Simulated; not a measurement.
# Li2TeBr6, BLYP: a self-consistent calculation at fixed positions

Program: an electronic-structure code (development build), plane waves with its own PAW datasets. The cell is a known structure type with other elements put in, then strained and with its atoms displaced. It was generated, and needn't be a real material.

## Input

Lengths are in Å, energies in eV and positions fractional. Keys for the starting density, mixing and convergence are left out.

```yaml
crystal:
  lattice:
    - [0.112207, 5.127919, 5.046028]
    - [5.122069, 0.137905, 5.02033]
    - [5.095243, 5.075395, 0.164731]
  atoms:
    - { symbol: Li, position: [0.243491, 0.264279, 0.249404] }
    - { symbol: Li, position: [0.739748, 0.74175, 0.759517] }
    - { symbol: Te, position: [0.97869, 0.014033, 0.001828] }
    - { symbol: Br, position: [0.771294, 0.226865, 0.229805] }
    - { symbol: Br, position: [0.245813, 0.755927, 0.231441] }
    - { symbol: Br, position: [0.246279, 0.752182, 0.746733] }
    - { symbol: Br, position: [0.776395, 0.240761, 0.750246] }
    - { symbol: Br, position: [0.244786, 0.243624, 0.762074] }
    - { symbol: Br, position: [0.774771, 0.749484, 0.240804] }
kpoints:
  mp_grid: { grid: [3, 3, 3], shift: [0.0, 0.0, 0.5] }
magnetization:
  spin_polarized: false
scf:
  occupations: { method: gaussian, width: 0.1688 }
  lower_state_search: "off"
hamiltonian:
  pseudopotentials: { kind: paw }
  xc: blyp
basis:
  ecutwfc: 420
```

## Result

- Free energy: -24176.4135 eV per cell, -2686.2682 eV per atom (its zero depends on the PAW datasets)
- Energy extrapolated to zero smearing: -24176.4135 eV per cell
- Valence electrons: 64
- k-points at the start of the run: 14
- Spin: not polarised

Electrons near each atom are the smooth valence density's integral over a sphere (radii in Å: Li 1.40, Te 1.40, Br 1.40). The spheres may overlap, only waves up to 11 Å⁻¹ are summed, and the values aren't ionic charges.

| Atom | Electrons |
|---|---|
| Li 1 | 2.09 |
| Li 2 | 2.08 |
| Te 3 | 14.76 |
| Br 4 | 6.37 |
| Br 5 | 6.21 |
| Br 6 | 6.16 |
| Br 7 | 6.33 |
| Br 8 | 6.22 |
| Br 9 | 6.30 |

Long-wave Fourier components of the smooth valence density, as its integral over the cell times exp(-iG·r), in electrons:

| h k l | d, Å | Re | Im |
|---|---|---|---|
| 1 1 1 | 5.947 | 16.0 | 0.48 |
| 1 0 0 | 5.773 | 16.1 | 1.27 |
| 0 1 0 | 5.732 | 14.5 | -0.90 |
| 0 0 1 | 5.690 | 15.3 | 0.03 |
| 0 1 1 | 5.051 | 18.9 | -1.64 |
| 1 0 1 | 5.029 | 18.7 | 1.03 |
| 1 1 0 | 4.947 | 18.6 | 0.33 |
| 2 1 1 | 3.595 | 6.70 | 3.59 |
| 1 1 2 | 3.593 | 6.79 | -1.90 |
| 1 2 1 | 3.583 | 6.65 | -1.48 |
| 1 -1 0 | 3.535 | 6.52 | 3.46 |
| 1 0 -1 | 3.487 | 6.65 | 2.20 |
| 0 1 -1 | 3.462 | 6.61 | -0.70 |
| 1 2 2 | 3.087 | 8.75 | -0.81 |

This state isn't known to be the ground state.
